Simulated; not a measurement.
# Pb2Ti2O6, PBE +U: a self-consistent calculation at fixed positions

Program: an electronic-structure code (development build), plane waves with its own PAW datasets. The cell matches entry 2107526 of the Crystallography Open Database, at 0.983 times its volume per atom.

## Input

Lengths are in Å, energies in eV and positions fractional. Keys for the starting density, mixing and convergence are left out.

```yaml
crystal:
  lattice:
    - [3.92058158, 3.92058158, 0.0]
    - [3.92058158, -3.92058158, 0.0]
    - [0.0, 0.0, 4.01662017]
  atoms:
    - { symbol: Pb, position: [0.0, 0.0, 0.0] }
    - { symbol: Pb, position: [0.5, 0.5, 0.0] }
    - { symbol: Ti, position: [0.0, 0.5, 0.525] }
    - { symbol: Ti, position: [0.5, 0.0, 0.525] }
    - { symbol: O, position: [0.0, 0.5, 0.072] }
    - { symbol: O, position: [0.5, 0.0, 0.072] }
    - { symbol: O, position: [0.25, 0.25, 0.572] }
    - { symbol: O, position: [0.75, 0.75, 0.572] }
    - { symbol: O, position: [0.25, 0.75, 0.572] }
    - { symbol: O, position: [0.75, 0.25, 0.572] }
kpoints:
  mp_grid: { grid: [3, 3, 5], shift: [0.0, 0.0, 0.0] }
magnetization:
  spin_polarized: true
scf:
  occupations: { method: cold, width: 0.0448 }
hamiltonian:
  pseudopotentials: { kind: paw }
  xc: pbe
  hubbard:
    projectors: all-electron-ortho-atomic
    sites: [{ species: Ti, l: d, u_eff: 5.62 }]
basis:
  ecutwfc: 420
```

## Result

- Free energy: -32215.2920 eV per cell, -3221.5292 eV per atom (its zero depends on the PAW datasets)
- Energy extrapolated to zero smearing: -32215.2920 eV per cell
- Valence electrons: 88
- k-points at the start of the run: 9
- Spin: collinear, with every site's spin moment under 0.01 μB

Electrons near each atom are the smooth valence density's integral over a sphere (radii in Å: Pb 1.40, Ti 1.40, O 0.95). The spheres may overlap, only waves up to 11 Å⁻¹ are summed, and the values aren't ionic charges.

| Atom | Electrons |
|---|---|
| Pb 1 | 11.82 |
| Pb 2 | 11.82 |
| Ti 3 | 11.87 |
| Ti 4 | 11.87 |
| O 5 | 5.73 |
| O 6 | 5.73 |
| O 7 | 5.74 |
| O 8 | 5.74 |
| O 9 | 5.74 |
| O 10 | 5.74 |

Long-wave Fourier components of the smooth valence density, as its integral over the cell times exp(-iG·r), in electrons:

| h k l | d, Å | Re | Im |
|---|---|---|---|
| 0 0 1 | 4.017 | -7.31 | 7.10 |
| 1 1 0 | 3.921 | -8.52 | 0.00 |
| 1 -1 0 | 3.921 | -8.52 | 0.00 |
| 1 1 1 | 2.806 | 19.4 | 1.69 |
| 1 1 -1 | 2.806 | 19.4 | -1.69 |
| 1 -1 1 | 2.806 | 19.4 | 1.69 |
| 1 -1 -1 | 2.806 | 19.4 | -1.69 |
| 0 2 0 | 2.772 | 18.4 | 0.00 |
| 2 0 0 | 2.772 | 18.4 | 0.00 |
| 0 2 1 | 2.282 | 19.1 | -7.78 |
| 0 2 -1 | 2.282 | 19.1 | 7.78 |
| 2 0 1 | 2.282 | 19.1 | -7.78 |
| 2 0 -1 | 2.282 | 19.1 | 7.78 |
| 0 0 2 | 2.008 | 29.0 | -17.5 |

This state isn't known to be the ground state.
